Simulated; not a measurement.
# KNb, r2SCAN +U: a self-consistent calculation at fixed positions

Program: an electronic-structure code (development build), plane waves with its own PAW datasets. The cell is a known structure type with other elements put in, at an estimated volume. It was generated, and needn't be a real material.

## Input

Lengths are in Å, energies in eV and positions fractional. Keys for the starting density, mixing and convergence are left out.

```yaml
crystal:
  lattice:
    - [0.0, 3.08986683, 3.08986683]
    - [3.08986683, 0.0, 3.08986683]
    - [3.08986683, 3.08986683, 0.0]
  atoms:
    - { symbol: K, position: [0.0, 0.0, 0.0] }
    - { symbol: Nb, position: [0.5, 0.5, 0.5] }
kpoints:
  mp_grid: { grid: [5, 5, 5], shift: [0.0, 0.0, 0.0] }
magnetization:
  spin_polarized: false
scf:
  occupations: { method: tetrahedron }
  lower_state_search: "off"
hamiltonian:
  pseudopotentials: { kind: paw }
  xc: r2scan
  hubbard:
    projectors: all-electron-ortho-atomic
    sites: [{ species: Nb, l: d, u_eff: 3.96 }]
basis:
  ecutwfc: 500
```

## Result

- Free energy: -6096.8429 eV per cell, -3048.4215 eV per atom (its zero depends on the PAW datasets)
- Valence electrons: 22
- k-points at the start of the run: 10
- Spin: not polarised

Electrons near each atom are the smooth valence density's integral over a sphere (radii in Å: K 1.40, Nb 1.40). The spheres may overlap, only waves up to 11 Å⁻¹ are summed, and the values aren't ionic charges.

| Atom | Electrons |
|---|---|
| K 1 | 7.98 |
| Nb 2 | 11.13 |

Eigenvalues of the Hubbard occupation matrices (for one spin):

- Nb 2 4d: 0.02 0.02 0.78 0.78 0.78

Long-wave Fourier components of the smooth valence density, as its integral over the cell times exp(-iG·r), in electrons:

| h k l | d, Å | Re | Im |
|---|---|---|---|
| 0 0 1 | 3.568 | -2.32 | 0.00 |
| 0 1 0 | 3.568 | -2.32 | 0.00 |
| 1 0 0 | 3.568 | -2.32 | 0.00 |
| 1 1 1 | 3.568 | -2.32 | 0.00 |
| 0 1 1 | 3.090 | 11.9 | 0.00 |
| 1 0 1 | 3.090 | 11.9 | 0.00 |
| 1 1 0 | 3.090 | 11.9 | 0.00 |
| 0 1 -1 | 2.185 | 8.05 | 0.00 |
| 1 0 -1 | 2.185 | 8.05 | 0.00 |
| 1 1 2 | 2.185 | 8.05 | 0.00 |
| 1 -1 0 | 2.185 | 8.05 | 0.00 |
| 1 2 1 | 2.185 | 8.05 | 0.00 |
| 2 1 1 | 2.185 | 8.05 | 0.00 |
| 0 1 2 | 1.863 | -0.68 | 0.00 |

A later search on this cell and these settings reached a lower state, so the state above isn't the ground state.
